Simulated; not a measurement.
# RbHgF3, a composed functional: a self-consistent calculation at fixed positions

Program: an electronic-structure code (development build), plane waves with its own PAW datasets. The cell is strained, with displaced atoms. It was generated, and needn't be a real material.

## Input

Lengths are in Å, energies in eV and positions fractional. Keys for the starting density, mixing and convergence are left out.

```yaml
crystal:
  lattice:
    - [4.496321, -0.021444, 0.039907]
    - [-0.021444, 4.459856, 0.053217]
    - [0.039907, 0.053217, 4.446348]
  atoms:
    - { symbol: Rb, position: [0.005623, 0.00828, 0.987615] }
    - { symbol: Hg, position: [0.491613, 0.521333, 0.517171] }
    - { symbol: F, position: [0.005602, 0.53336, 0.512313] }
    - { symbol: F, position: [0.491554, 0.029178, 0.507385] }
    - { symbol: F, position: [0.511742, 0.507139, 0.053005] }
kpoints:
  mp_grid: { grid: [4, 4, 4], shift: [0.0, 0.0, 0.0] }
magnetization:
  spin_polarized: false
scf:
  occupations: { method: gaussian, width: 0.0248 }
  lower_state_search: "off"
hamiltonian:
  pseudopotentials: { kind: paw }
  xc: { exchange: r2scan, correlation: pbe }
basis:
  ecutwfc: 500
```

## Result

- Free energy: -19534.9585 eV per cell, -3906.9917 eV per atom (its zero depends on the PAW datasets)
- Energy extrapolated to zero smearing: -19534.9585 eV per cell
- Valence electrons: 50
- k-points at the start of the run: 36
- Spin: not polarised

Electrons near each atom are the smooth valence density's integral over a sphere (radii in Å: Rb 1.40, Hg 1.40, F 0.96). The spheres may overlap, only waves up to 11 Å⁻¹ are summed, and the values aren't ionic charges.

| Atom | Electrons |
|---|---|
| Rb 1 | 7.45 |
| Hg 2 | 18.54 |
| F 3 | 6.73 |
| F 4 | 6.74 |
| F 5 | 6.75 |

Long-wave Fourier components of the smooth valence density, as the integral over the cell of the density times exp(-iG·r), in electrons:

| h k l | d, Å | Re | Im |
|---|---|---|---|
| 1 0 0 | 4.496 | -16.1 | -1.14 |
| 0 1 0 | 4.459 | -15.9 | 2.25 |
| 0 0 1 | 4.445 | -16.4 | 0.88 |
| 1 0 1 | 3.190 | 12.3 | 2.39 |
| 0 1 1 | 3.186 | 11.8 | -1.26 |
| 1 -1 0 | 3.182 | 11.9 | 0.00 |
| 1 1 0 | 3.150 | 11.8 | 0.00 |
| 1 0 -1 | 3.133 | 11.6 | 0.46 |
| 0 1 -1 | 3.111 | 11.8 | -2.47 |
| 1 1 1 | 2.607 | 6.94 | -2.65 |
| 1 -1 -1 | 2.592 | 7.44 | 0.77 |
| 1 -1 1 | 2.582 | 7.11 | -0.87 |
| 1 1 -1 | 2.535 | 7.19 | -1.02 |
| 2 0 0 | 2.248 | 25.3 | 0.31 |

This state isn't known to be the ground state.
